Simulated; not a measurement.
# As4H12, RPBE: a self-consistent calculation at fixed positions

Program: an electronic-structure code (development build), plane waves with its own PAW datasets. The cell is a slab in vacuum. It was generated, and needn't be a real material.

## Input

Lengths are in Å, energies in eV and positions fractional. Keys for the starting density, mixing and convergence are left out.

```yaml
crystal:
  lattice:
    - [6.483072, 0.0, 0.0]
    - [-0.111666, -9.104785, 0.0]
    - [0.0, 0.0, 20.77263997]
  atoms:
    - { symbol: As, position: [0.256931, 0.197781, 0.41260873] }
    - { symbol: As, position: [0.762399, 0.952853, 0.51722811] }
    - { symbol: As, position: [0.755153, 0.460113, 0.51474362] }
    - { symbol: As, position: [0.25316, 0.708739, 0.41035304] }
    - { symbol: H, position: [0.505734, 0.797365, 0.56067766] }
    - { symbol: H, position: [0.687556, 0.9632, 0.41864523] }
    - { symbol: H, position: [0.502227, 0.616783, 0.48409764] }
    - { symbol: H, position: [0.314164, 0.95382, 0.411784] }
    - { symbol: H, position: [0.190032, 0.944587, 0.41141835] }
    - { symbol: H, position: [0.001053, 0.106033, 0.55846317] }
    - { symbol: H, position: [0.805527, 0.946458, 0.40919209] }
    - { symbol: H, position: [0.011868, 0.283772, 0.47747404] }
    - { symbol: H, position: [0.500714, 0.849683, 0.59080791] }
    - { symbol: H, position: [0.004356, 0.36017, 0.44750785] }
    - { symbol: H, position: [0.492692, 0.544175, 0.4524658] }
    - { symbol: H, position: [0.002214, 0.044462, 0.58391946] }
kpoints:
  mp_grid: { grid: [3, 2, 1], shift: [0.0, 0.5, 0.0] }
magnetization:
  spin_polarized: false
scf:
  occupations: { method: fermi_dirac }
hamiltonian:
  pseudopotentials: { kind: paw }
  xc: rpbe
efield:
  axis: 3
  dipole_correction: true
basis:
  ecutwfc: 420
```

## Result

- Free energy: -19625.5385 eV per cell, -1226.5962 eV per atom (its zero depends on the PAW datasets)
- Energy extrapolated to zero smearing: -19625.3162 eV per cell
- Valence electrons: 72
- k-points at the start of the run: 3
- Spin: not polarised

Electrons near each atom are the smooth valence density's integral over a sphere (radii in Å: As 1.40, H 0.66). The spheres may overlap, only waves up to 11 Å⁻¹ are summed, and the values aren't ionic charges.

| Atom | Electrons |
|---|---|
| As 1 | 13.53 |
| As 2 | 13.50 |
| As 3 | 13.51 |
| As 4 | 13.54 |
| H 5 | 0.75 |
| H 6 | 0.74 |
| H 7 | 0.62 |
| H 8 | 0.72 |
| H 9 | 0.71 |
| H 10 | 0.76 |
| H 11 | 0.72 |
| H 12 | 0.62 |
| H 13 | 0.75 |
| H 14 | 0.62 |
| H 15 | 0.62 |
| H 16 | 0.77 |

Long-wave Fourier components of the smooth valence density, as its integral over the cell times exp(-iG·r), in electrons:

| h k l | d, Å | Re | Im |
|---|---|---|---|
| 0 0 1 | 20.773 | -65.5 | -13.9 |
| 0 0 2 | 10.386 | 48.3 | 22.0 |
| 0 1 0 | 9.105 | 4.25 | 2.06 |
| 0 1 1 | 8.339 | -3.28 | -2.09 |
| 0 1 -1 | 8.339 | -3.55 | -1.22 |
| 0 0 3 | 6.924 | -26.7 | -21.3 |
| 0 1 2 | 6.847 | 1.19 | 1.17 |
| 0 1 -2 | 6.847 | 1.25 | 0.10 |
| 1 0 0 | 6.483 | 0.57 | -0.19 |
| 1 0 1 | 6.188 | -17.5 | -3.26 |
| 1 0 -1 | 6.188 | 16.2 | -4.21 |
| 0 1 3 | 5.511 | 1.18 | 0.42 |
| 0 1 -3 | 5.511 | 1.97 | 0.64 |
| 1 0 2 | 5.499 | 29.5 | 13.0 |

This state isn't known to be the ground state.
